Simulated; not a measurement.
# Nd2F2S2, PBE: a self-consistent calculation at fixed positions

Program: an electronic-structure code (development build), plane waves with its own PAW datasets. The cell matches entry 1525878 of the Crystallography Open Database, at 1.002 times its volume per atom.

## Input

Lengths are in Å, energies in eV and positions fractional. Keys for the starting density, mixing and convergence are left out.

```yaml
crystal:
  lattice:
    - [3.930948, 0.0, 0.0]
    - [0.0, 3.930948, 0.0]
    - [0.0, 0.0, 6.911135]
  atoms:
    - { symbol: Nd, position: [0.25, 0.25, 0.2303] }
    - { symbol: Nd, position: [0.75, 0.75, 0.7697] }
    - { symbol: F, position: [0.75, 0.25, 0.0] }
    - { symbol: F, position: [0.25, 0.75, 0.0] }
    - { symbol: S, position: [0.25, 0.25, 0.6478] }
    - { symbol: S, position: [0.75, 0.75, 0.3522] }
kpoints:
  mp_grid: { grid: [5, 5, 3], shift: [0.5, 0.5, 0.5] }
magnetization:
  spin_polarized: false
scf:
  occupations: { method: fermi_dirac }
  lower_state_search: "off"
hamiltonian:
  pseudopotentials: { kind: paw }
  xc: pbe
basis:
  ecutwfc: 420
```

## Result

- Free energy: -18091.5586 eV per cell, -3015.2598 eV per atom (its zero depends on the PAW datasets)
- Energy extrapolated to zero smearing: -18090.9376 eV per cell
- Valence electrons: 54
- k-points at the start of the run: 12
- Spin: not polarised

Electrons near each atom are the smooth valence density's integral over a sphere (radii in Å: Nd 1.40, F 0.96, S 1.32). The spheres may overlap, only waves up to 11 Å⁻¹ are summed, and the values aren't ionic charges.

| Atom | Electrons |
|---|---|
| Nd 1 | 11.44 |
| Nd 2 | 11.44 |
| F 3 | 6.72 |
| F 4 | 6.72 |
| S 5 | 5.39 |
| S 6 | 5.39 |

Long-wave Fourier components of the smooth valence density, as its integral over the cell times exp(-iG·r), in electrons:

| h k l | d, Å | Re | Im |
|---|---|---|---|
| 0 0 1 | 6.911 | 9.98 | 0.00 |
| 0 0 2 | 3.456 | -5.11 | 0.00 |
| 0 1 1 | 3.417 | -9.75 | 0.00 |
| 0 1 -1 | 3.417 | 9.75 | 0.00 |
| 1 0 1 | 3.417 | -9.75 | 0.00 |
| 1 0 -1 | 3.417 | 9.75 | 0.00 |
| 1 1 0 | 2.780 | -5.96 | 0.00 |
| 1 -1 0 | 2.780 | 5.96 | 0.00 |
| 0 1 2 | 2.595 | -6.39 | 0.00 |
| 0 1 -2 | 2.595 | 6.39 | 0.00 |
| 1 0 2 | 2.595 | -6.39 | 0.00 |
| 1 0 -2 | 2.595 | 6.39 | 0.00 |
| 1 1 1 | 2.579 | 11.1 | 0.00 |
| 1 1 -1 | 2.579 | 11.1 | 0.00 |

This state isn't known to be the ground state.
